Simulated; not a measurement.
# Na2V2F4O4, r2SCAN: a self-consistent calculation at fixed positions

Program: an electronic-structure code (development build), plane waves with its own PAW datasets. The cell is strained, with displaced atoms. It was generated, and needn't be a real material.

## Input

Lengths are in Å, energies in eV and positions fractional. Keys for the starting density, mixing and convergence are left out.

```yaml
crystal:
  lattice:
    - [6.49141673, -0.04253982, -0.04077599]
    - [-0.02386591, 3.66926497, 0.01926997]
    - [-2.58300206, 0.05299417, 6.74214482]
  atoms:
    - { symbol: Na, position: [0.63731996, 0.74944609, 0.20630808] }
    - { symbol: Na, position: [0.36568749, 0.23843017, 0.7945391] }
    - { symbol: V, position: [0.1482408, 0.25460185, 0.21795725] }
    - { symbol: V, position: [0.8588648, 0.76170575, 0.78260963] }
    - { symbol: F, position: [0.62323894, 0.73492759, 0.87156025] }
    - { symbol: F, position: [0.38421319, 0.23505521, 0.12693827] }
    - { symbol: F, position: [0.14089699, 0.71941669, 0.75802636] }
    - { symbol: F, position: [0.85597012, 0.23300303, 0.24540539] }
    - { symbol: O, position: [0.89981766, 0.21935999, 0.85709888] }
    - { symbol: O, position: [0.10318124, 0.72109971, 0.14656554] }
    - { symbol: O, position: [0.71657338, 0.75496417, 0.5585224] }
    - { symbol: O, position: [0.29014513, 0.24320092, 0.44569349] }
kpoints:
  mp_grid: { grid: [3, 5, 3], shift: [0.5, 0.5, 0.0] }
magnetization:
  spin_polarized: false
scf:
  occupations: { method: fermi_dirac, width: 0.0193 }
  lower_state_search: "off"
hamiltonian:
  pseudopotentials: { kind: paw }
  xc: r2scan
basis:
  ecutwfc: 500
```

## Result

- Free energy: -14336.1275 eV per cell, -1194.6773 eV per atom (its zero depends on the PAW datasets)
- Energy extrapolated to zero smearing: -14336.1275 eV per cell
- Valence electrons: 96
- k-points at the start of the run: 23
- Spin: not polarised

Electrons near each atom are the smooth valence density's integral over a sphere (radii in Å: Na 1.40, V 1.40, F 0.96, O 0.95). The spheres may overlap, only waves up to 11 Å⁻¹ are summed, and the values aren't ionic charges.

| Atom | Electrons |
|---|---|
| Na 1 | 8.33 |
| Na 2 | 8.32 |
| V 3 | 14.15 |
| V 4 | 14.42 |
| F 5 | 6.77 |
| F 6 | 6.76 |
| F 7 | 6.74 |
| F 8 | 6.73 |
| O 9 | 5.72 |
| O 10 | 5.71 |
| O 11 | 5.79 |
| O 12 | 5.75 |

Long-wave Fourier components of the smooth valence density, as its integral over the cell times exp(-iG·r), in electrons:

| h k l | d, Å | Re | Im |
|---|---|---|---|
| 0 0 1 | 6.726 | 15.3 | 0.08 |
| 1 0 0 | 6.047 | 8.21 | 0.10 |
| 1 0 -1 | 5.627 | 11.8 | -0.52 |
| 1 0 1 | 3.854 | -7.63 | 0.46 |
| 0 1 0 | 3.669 | 0.81 | -0.06 |
| 1 0 -2 | 3.535 | -6.20 | -0.47 |
| 0 0 2 | 3.363 | -34.9 | 0.24 |
| 0 1 1 | 3.235 | -18.9 | 0.34 |
| 2 0 -1 | 3.232 | 24.0 | -1.07 |
| 0 1 -1 | 3.207 | 18.6 | -0.26 |
| 1 -1 0 | 3.148 | 25.3 | 1.18 |
| 1 1 0 | 3.125 | -26.1 | 2.63 |
| 1 -1 -1 | 3.097 | -13.8 | -0.81 |
| 1 1 -1 | 3.050 | 14.6 | -0.30 |

This state isn't known to be the ground state.
